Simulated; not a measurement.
# K2HgO2, a composed functional: a self-consistent calculation at fixed positions

Program: an electronic-structure code (development build), plane waves with its own PAW datasets. The cell is a slab in vacuum. It was generated, and needn't be a real material.

## Input

Lengths are in Å, energies in eV and positions fractional. Keys for the starting density, mixing and convergence are left out.

```yaml
crystal:
  lattice:
    - [3.831893, 0.0, 0.0]
    - [1.604597, 11.794234, 0.0]
    - [0.0, 0.0, 18.54596918]
  atoms:
    - { symbol: K, position: [0.365669, 0.208092, 0.50107242] }
    - { symbol: K, position: [0.752077, 0.450963, 0.5357016] }
    - { symbol: Hg, position: [0.009908, 0.961647, 0.45832062] }
    - { symbol: O, position: [0.177942, 0.604587, 0.48875192] }
    - { symbol: O, position: [0.990343, 0.058438, 0.54167939] }
kpoints:
  mp_grid: { grid: [5, 2, 1], shift: [0.5, 0.5, 0.0] }
magnetization:
  spin_polarized: false
scf:
  occupations: { method: fermi_dirac, width: 0.0687 }
  lower_state_search: "off"
hamiltonian:
  pseudopotentials: { kind: paw }
  xc:
    exchange: { pbe: { weight: 1.0, kappa: 1.014, mu: 0.2405 } }
    correlation: lda
efield:
  axis: 3
  dipole_correction: true
  amplitude: 0.213
basis:
  ecutwfc: 420
```

## Result

- Free energy: -18230.6344 eV per cell, -3646.1269 eV per atom (its zero depends on the PAW datasets)
- Energy extrapolated to zero smearing: -18230.5627 eV per cell
- Valence electrons: 50
- k-points at the start of the run: 5
- Spin: not polarised

Electrons near each atom are the smooth valence density's integral over a sphere (radii in Å: K 1.40, Hg 1.40, O 0.95). The spheres may overlap, only waves up to 11 Å⁻¹ are summed, and the values aren't ionic charges.

| Atom | Electrons |
|---|---|
| K 1 | 7.85 |
| K 2 | 7.83 |
| Hg 3 | 18.65 |
| O 4 | 5.29 |
| O 5 | 5.55 |

Long-wave Fourier components of the smooth valence density, as its integral over the cell times exp(-iG·r), in electrons:

| h k l | d, Å | Re | Im |
|---|---|---|---|
| 0 0 1 | 18.546 | -48.2 | -2.03 |
| 0 1 0 | 11.794 | 13.8 | -4.20 |
| 0 1 1 | 9.952 | -10.4 | -0.41 |
| 0 1 -1 | 9.952 | -15.6 | 8.73 |
| 0 0 2 | 9.273 | 43.1 | 3.69 |
| 0 1 2 | 7.290 | 5.77 | 4.39 |
| 0 1 -2 | 7.290 | 15.6 | -12.5 |
| 0 0 3 | 6.182 | -35.6 | -4.77 |
| 0 2 0 | 5.897 | 21.0 | -1.20 |
| 0 2 1 | 5.620 | -18.1 | -0.30 |
| 0 2 -1 | 5.620 | -21.7 | 3.15 |
| 0 1 3 | 5.475 | -0.76 | -7.25 |
| 0 1 -3 | 5.475 | -14.0 | 15.0 |
| 0 2 2 | 4.976 | 13.5 | 1.11 |

This state isn't known to be the ground state.
